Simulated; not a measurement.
# Zn, PBE: a self-consistent calculation at fixed positions

Program: an electronic-structure code (development build), plane waves with its own PAW datasets. The system is an isolated atom, molecule or cluster in a periodic box.

## Input

Lengths are in Å, energies in eV and positions fractional. Keys for the starting density, mixing and convergence are left out.

```yaml
crystal:
  lattice:
    - [6.91925, 0.0, 0.0]
    - [0.0, 6.927358, 0.0]
    - [0.0, 0.0, 6.366393]
  atoms:
    - { symbol: Zn, position: [0.026328, 0.356701, 0.570115] }
kpoints:
  mp_grid: { grid: [1, 1, 1], shift: [0.0, 0.0, 0.0] }
magnetization:
  spin_polarized: false
scf:
  occupations: { method: fermi_dirac }
  lower_state_search: "off"
hamiltonian:
  pseudopotentials: { kind: paw }
  xc: pbe
basis:
  ecutwfc: 420
```

## Result

- Free energy: -3318.0498 eV per cell, -3318.0498 eV per atom (its zero depends on the PAW datasets)
- Energy extrapolated to zero smearing: -3318.0498 eV per cell
- Valence electrons: 12
- k-points at the start of the run: 1
- Spin: not polarised

Electrons near each atom are the smooth valence density's integral over a sphere (radii in Å: Zn 1.40). The spheres may overlap, only waves up to 11 Å⁻¹ are summed, and the values aren't ionic charges.

| Atom | Electrons |
|---|---|
| Zn 1 | 10.80 |

Long-wave Fourier components of the smooth valence density, as its integral over the cell times exp(-iG·r), in electrons:

| h k l | d, Å | Re | Im |
|---|---|---|---|
| 0 1 0 | 6.927 | -6.85 | -8.64 |
| 1 0 0 | 6.919 | 10.9 | -1.81 |
| 0 0 1 | 6.366 | -9.82 | 4.63 |
| 1 1 0 | 4.896 | -7.60 | -6.87 |
| 1 -1 0 | 4.896 | -4.96 | 8.96 |
| 0 1 1 | 4.688 | 9.06 | 4.49 |
| 0 1 -1 | 4.688 | 2.30 | 9.85 |
| 1 0 1 | 4.685 | -8.31 | 5.76 |
| 1 0 -1 | 4.685 | -9.73 | -2.75 |
| 1 1 1 | 3.881 | 9.08 | 2.76 |
| 1 1 -1 | 3.881 | 3.66 | 8.76 |
| 1 -1 1 | 3.881 | 0.61 | -9.47 |
| 1 -1 -1 | 3.881 | 7.69 | -5.55 |
| 0 2 0 | 3.464 | -2.07 | 8.83 |

This state isn't known to be the ground state.
